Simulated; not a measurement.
# SmCu5, r2SCAN: a self-consistent calculation at fixed positions

Program: an electronic-structure code (development build), plane waves with its own PAW datasets. The cell matches entry 1524505 of the Crystallography Open Database, at 1.019 times its volume per atom.

## Input

Lengths are in Å, energies in eV and positions fractional. Keys for the starting density, mixing and convergence are left out.

```yaml
crystal:
  lattice:
    - [2.552823, 4.421615, 0.0]
    - [-2.552823, 4.421615, 0.0]
    - [0.0, 0.0, 4.124564]
  atoms:
    - { symbol: Sm, position: [0.0, 0.0, 0.0] }
    - { symbol: Cu, position: [0.3333, 0.3334, 0.0] }
    - { symbol: Cu, position: [0.6666, 0.6667, 0.0] }
    - { symbol: Cu, position: [0.5, 0.5, 0.5] }
    - { symbol: Cu, position: [0.5, 0.0, 0.5] }
    - { symbol: Cu, position: [0.0, 0.5, 0.5] }
kpoints:
  mp_grid: { grid: [4, 4, 5], shift: [0.0, 0.0, 0.0] }
magnetization:
  spin_polarized: false
scf:
  occupations: { method: fermi_dirac }
  lower_state_search: "off"
hamiltonian:
  pseudopotentials: { kind: paw }
  xc: r2scan
basis:
  ecutwfc: 500
```

## Result

- Free energy: -41409.9168 eV per cell, -6901.6528 eV per atom (its zero depends on the PAW datasets)
- Energy extrapolated to zero smearing: -41409.7906 eV per cell
- Valence electrons: 111
- k-points at the start of the run: 21
- Spin: not polarised

Electrons near each atom are the smooth valence density's integral over a sphere (radii in Å: Sm 1.40, Cu 1.40). The spheres may overlap, only waves up to 11 Å⁻¹ are summed, and the values aren't ionic charges.

| Atom | Electrons |
|---|---|
| Sm 1 | 13.77 |
| Cu 2 | 18.69 |
| Cu 3 | 18.69 |
| Cu 4 | 18.72 |
| Cu 5 | 18.71 |
| Cu 6 | 18.71 |

Long-wave Fourier components of the smooth valence density, as its integral over the cell times exp(-iG·r), in electrons:

| h k l | d, Å | Re | Im |
|---|---|---|---|
| 0 1 0 | 4.422 | -21.8 | 0.01 |
| 1 0 0 | 4.422 | -21.8 | -0.01 |
| 1 1 0 | 4.422 | -21.8 | 0.00 |
| 0 0 1 | 4.125 | -5.19 | 0.00 |
| 0 1 1 | 3.016 | 8.71 | 0.00 |
| 0 1 -1 | 3.016 | 8.71 | 0.00 |
| 1 0 1 | 3.016 | 8.71 | 0.00 |
| 1 0 -1 | 3.016 | 8.71 | 0.00 |
| 1 1 1 | 3.016 | 8.72 | 0.00 |
| 1 1 -1 | 3.016 | 8.72 | 0.00 |
| 1 -1 0 | 2.553 | 20.7 | 0.02 |
| 1 2 0 | 2.553 | 20.7 | -0.01 |
| 2 1 0 | 2.553 | 20.7 | 0.01 |
| 0 2 0 | 2.211 | 30.5 | 0.01 |

A later search on this cell and these settings reached a state 27 meV per atom lower, so the state above isn't the ground state.
